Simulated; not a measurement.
# Ca2IPS2TlCo2, r2SCAN: a self-consistent calculation at fixed positions

Program: an electronic-structure code (development build), plane waves with its own PAW datasets. The cell is a stack of two films. It was generated, and needn't be a real material.

## Input

Lengths are in Å, energies in eV and positions fractional. Keys for the starting density, mixing and convergence are left out.

```yaml
crystal:
  lattice:
    - [4.000419, -0.05847, 0.004235]
    - [2.10365, -7.024669, -0.047765]
    - [0.007777, 0.051775, 7.482515]
  atoms:
    - { symbol: Ca, position: [0.28832, 0.976199, 0.189264] }
    - { symbol: Ca, position: [0.574851, 0.521614, 0.521532] }
    - { symbol: I, position: [0.687587, 0.27062, 0.067883] }
    - { symbol: P, position: [0.920808, 0.730599, 0.346869] }
    - { symbol: S, position: [0.830258, 0.645548, 0.943595] }
    - { symbol: S, position: [0.161899, 0.953888, 0.632779] }
    - { symbol: Tl, position: [0.441371, 0.311717, 0.771496] }
    - { symbol: Co, position: [0.268892, 0.810431, 0.879894] }
    - { symbol: Co, position: [0.785934, 0.739807, 0.680286] }
kpoints:
  mp_grid: { grid: [5, 3, 3], shift: [0.0, 0.5, 0.0] }
magnetization:
  spin_polarized: false
scf:
  occupations: { method: fermi_dirac }
  lower_state_search: "off"
hamiltonian:
  pseudopotentials: { kind: paw }
  xc: r2scan
basis:
  ecutwfc: 500
```

## Result

- Free energy: -35464.0879 eV per cell, -3940.4542 eV per atom (its zero depends on the PAW datasets)
- Energy extrapolated to zero smearing: -35464.0011 eV per cell
- Valence electrons: 101
- k-points at the start of the run: 23
- Spin: not polarised

Electrons near each atom are the smooth valence density's integral over a sphere (radii in Å: Ca 1.40, I 1.40, P 1.39, S 1.32, Tl 1.40, Co 1.39). The spheres may overlap, only waves up to 11 Å⁻¹ are summed, and the values aren't ionic charges.

| Atom | Electrons |
|---|---|
| Ca 1 | 8.53 |
| Ca 2 | 8.73 |
| I 3 | 15.36 |
| P 4 | 4.40 |
| S 5 | 5.49 |
| S 6 | 5.33 |
| Tl 7 | 11.51 |
| Co 8 | 16.91 |
| Co 9 | 16.97 |

Long-wave Fourier components of the smooth valence density, as its integral over the cell times exp(-iG·r), in electrons:

| h k l | d, Å | Re | Im |
|---|---|---|---|
| 0 0 1 | 7.482 | 13.9 | 25.8 |
| 0 1 0 | 6.993 | -0.12 | 17.7 |
| 0 1 -1 | 5.145 | 25.6 | -4.61 |
| 0 1 1 | 5.073 | -10.3 | -15.8 |
| 1 1 0 | 3.875 | 12.8 | -3.91 |
| 1 0 0 | 3.815 | -12.7 | 5.76 |
| 0 0 2 | 3.741 | -5.39 | -8.74 |
| 0 2 0 | 3.496 | -28.1 | 14.2 |
| 1 1 -1 | 3.443 | 21.2 | 4.46 |
| 1 1 1 | 3.439 | 9.15 | -6.18 |
| 1 0 1 | 3.408 | -2.81 | -10.5 |
| 1 0 -1 | 3.391 | -3.41 | -4.35 |
| 0 1 -2 | 3.318 | 1.69 | -6.03 |
| 0 1 2 | 3.279 | -19.5 | -7.87 |

This state isn't known to be the ground state.
